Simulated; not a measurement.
# O7H4P2Cs2, LDA: a self-consistent calculation at fixed positions

Program: an electronic-structure code (development build), plane waves with its own PAW datasets. The cell is a crystal's, with a point defect. It was generated, and needn't be a real material.

## Input

Lengths are in Å, energies in eV and positions fractional. Keys for the starting density, mixing and convergence are left out.

```yaml
crystal:
  lattice:
    - [8.121319, -0.177908, -0.037835]
    - [-0.143527, 6.146226, 0.141968]
    - [-1.547727, 0.136806, 4.604683]
  atoms:
    - { symbol: O, position: [0.323983, 0.752711, 0.843937] }
    - { symbol: O, position: [0.674842, 0.25034, 0.149264] }
    - { symbol: H, position: [0.348955, 0.749084, 0.198592] }
    - { symbol: H, position: [0.65695, 0.257527, 0.807193] }
    - { symbol: P, position: [0.240104, 0.743065, 0.530308] }
    - { symbol: P, position: [0.76612, 0.249324, 0.466546] }
    - { symbol: O, position: [0.602153, 0.243688, 0.607226] }
    - { symbol: H, position: [0.997999, 0.500459, 0.493917] }
    - { symbol: H, position: [0.002814, 0.001129, 0.51019] }
    - { symbol: O, position: [0.130277, 0.55759, 0.421328] }
    - { symbol: O, position: [0.878085, 0.053797, 0.588169] }
    - { symbol: O, position: [0.870476, 0.434735, 0.588673] }
    - { symbol: O, position: [0.129762, 0.940624, 0.421387] }
    - { symbol: Cs, position: [0.268193, 0.254881, 0.035906] }
    - { symbol: Cs, position: [0.729734, 0.75161, 0.957624] }
kpoints:
  mp_grid: { grid: [3, 3, 4], shift: [0.0, 0.0, 0.0] }
magnetization:
  spin_polarized: false
scf:
  occupations: { method: fermi_dirac }
  lower_state_search: "off"
hamiltonian:
  pseudopotentials: { kind: paw }
  xc: lda
basis:
  ecutwfc: 420
```

## Result

- Free energy: -16416.7182 eV per cell, -1094.4479 eV per atom (its zero depends on the PAW datasets)
- Energy extrapolated to zero smearing: -16416.7182 eV per cell
- Valence electrons: 74
- k-points at the start of the run: 19
- Spin: not polarised

Electrons near each atom are the smooth valence density's integral over a sphere (radii in Å: O 0.95, H 0.66, P 1.39, Cs 1.40). The spheres may overlap, only waves up to 11 Å⁻¹ are summed, and the values aren't ionic charges.

| Atom | Electrons |
|---|---|
| O 1 | 5.90 |
| O 2 | 5.91 |
| H 3 | 0.47 |
| H 4 | 1.15 |
| P 5 | 9.57 |
| P 6 | 10.29 |
| O 7 | 5.95 |
| H 8 | 0.66 |
| H 9 | 0.66 |
| O 10 | 6.02 |
| O 11 | 5.94 |
| O 12 | 6.03 |
| O 13 | 5.92 |
| Cs 14 | 6.68 |
| Cs 15 | 6.67 |

Long-wave Fourier components of the smooth valence density, as its integral over the cell times exp(-iG·r), in electrons:

| h k l | d, Å | Re | Im |
|---|---|---|---|
| 1 0 0 | 7.684 | 5.75 | 3.06 |
| 0 1 0 | 6.137 | 0.18 | -5.61 |
| 1 -1 0 | 4.863 | -14.8 | -3.71 |
| 1 1 0 | 4.730 | 15.0 | 4.28 |
| 1 0 -1 | 4.658 | -11.2 | 0.31 |
| 0 0 1 | 4.594 | -12.8 | 4.05 |
| 2 0 0 | 3.842 | -18.0 | -4.69 |
| 1 -1 -1 | 3.828 | 17.7 | 4.71 |
| 0 1 1 | 3.760 | -3.47 | 3.87 |
| 1 1 -1 | 3.602 | -16.9 | -4.70 |
| 0 1 -1 | 3.600 | 2.82 | 3.15 |
| 2 0 -1 | 3.565 | 3.22 | 2.51 |
| 1 0 1 | 3.481 | -17.5 | -3.63 |
| 2 -1 0 | 3.299 | 4.93 | 1.61 |

This state isn't known to be the ground state.
